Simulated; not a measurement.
# Ag4La4Sn4, PBE: a self-consistent calculation at fixed positions

Program: an electronic-structure code (development build), plane waves with its own PAW datasets. The cell is a known structure type with other elements put in, at an estimated volume. It was generated, and needn't be a real material.

## Input

Lengths are in Å, energies in eV and positions fractional. Keys for the starting density, mixing and convergence are left out.

```yaml
crystal:
  lattice:
    - [7.693581, 0.0, 0.0]
    - [0.0, 4.743225, 0.0]
    - [0.0, 0.0, 8.192482]
  atoms:
    - { symbol: Ag, position: [0.7073, 0.25, 0.5897] }
    - { symbol: Ag, position: [0.7927, 0.75, 0.0897] }
    - { symbol: Ag, position: [0.2073, 0.25, 0.9103] }
    - { symbol: Ag, position: [0.2927, 0.75, 0.4103] }
    - { symbol: La, position: [0.4948, 0.25, 0.1921] }
    - { symbol: La, position: [0.0052, 0.75, 0.6921] }
    - { symbol: La, position: [0.9948, 0.25, 0.3079] }
    - { symbol: La, position: [0.5052, 0.75, 0.8079] }
    - { symbol: Sn, position: [0.8219, 0.25, 0.9212] }
    - { symbol: Sn, position: [0.6781, 0.75, 0.4212] }
    - { symbol: Sn, position: [0.3219, 0.25, 0.5788] }
    - { symbol: Sn, position: [0.1781, 0.75, 0.0788] }
kpoints:
  mp_grid: { grid: [3, 4, 3], shift: [0.0, 0.0, 0.5] }
magnetization:
  spin_polarized: false
scf:
  occupations: { method: fermi_dirac }
  lower_state_search: "off"
hamiltonian:
  pseudopotentials: { kind: paw }
  xc: pbe
basis:
  ecutwfc: 420
```

## Result

- Free energy: -79466.3873 eV per cell, -6622.1989 eV per atom (its zero depends on the PAW datasets)
- Energy extrapolated to zero smearing: -79466.2813 eV per cell
- Valence electrons: 176
- k-points at the start of the run: 12
- Spin: not polarised

Electrons near each atom are the smooth valence density's integral over a sphere (radii in Å: Ag 1.40, La 1.40, Sn 1.40). The spheres may overlap, only waves up to 11 Å⁻¹ are summed, and the values aren't ionic charges.

| Atom | Electrons |
|---|---|
| Ag 1 | 18.19 |
| Ag 2 | 18.19 |
| Ag 3 | 18.19 |
| Ag 4 | 18.19 |
| La 5 | 8.21 |
| La 6 | 8.21 |
| La 7 | 8.21 |
| La 8 | 8.21 |
| Sn 9 | 12.39 |
| Sn 10 | 12.39 |
| Sn 11 | 12.39 |
| Sn 12 | 12.39 |

Long-wave Fourier components of the smooth valence density, as the integral over the cell of the density times exp(-iG·r), in electrons:

| h k l | d, Å | Re | Im |
|---|---|---|---|
| 1 0 1 | 5.608 | 21.8 | 0.00 |
| 1 0 -1 | 5.608 | 21.8 | 0.00 |
| 0 1 1 | 4.105 | 29.1 | 0.00 |
| 0 1 -1 | 4.105 | -29.1 | 0.00 |
| 0 0 2 | 4.096 | 30.1 | 0.00 |
| 2 0 0 | 3.847 | -52.2 | 0.00 |
| 1 1 1 | 3.622 | -16.6 | 0.00 |
| 1 1 -1 | 3.622 | -16.6 | 0.00 |
| 1 -1 1 | 3.622 | 16.6 | 0.00 |
| 1 -1 -1 | 3.622 | 16.6 | 0.00 |
| 1 0 2 | 3.616 | 20.6 | 0.00 |
| 1 0 -2 | 3.616 | -20.6 | 0.00 |
| 2 0 1 | 3.482 | 2.62 | 0.00 |
| 2 0 -1 | 3.482 | -2.62 | 0.00 |

This state isn't known to be the ground state.
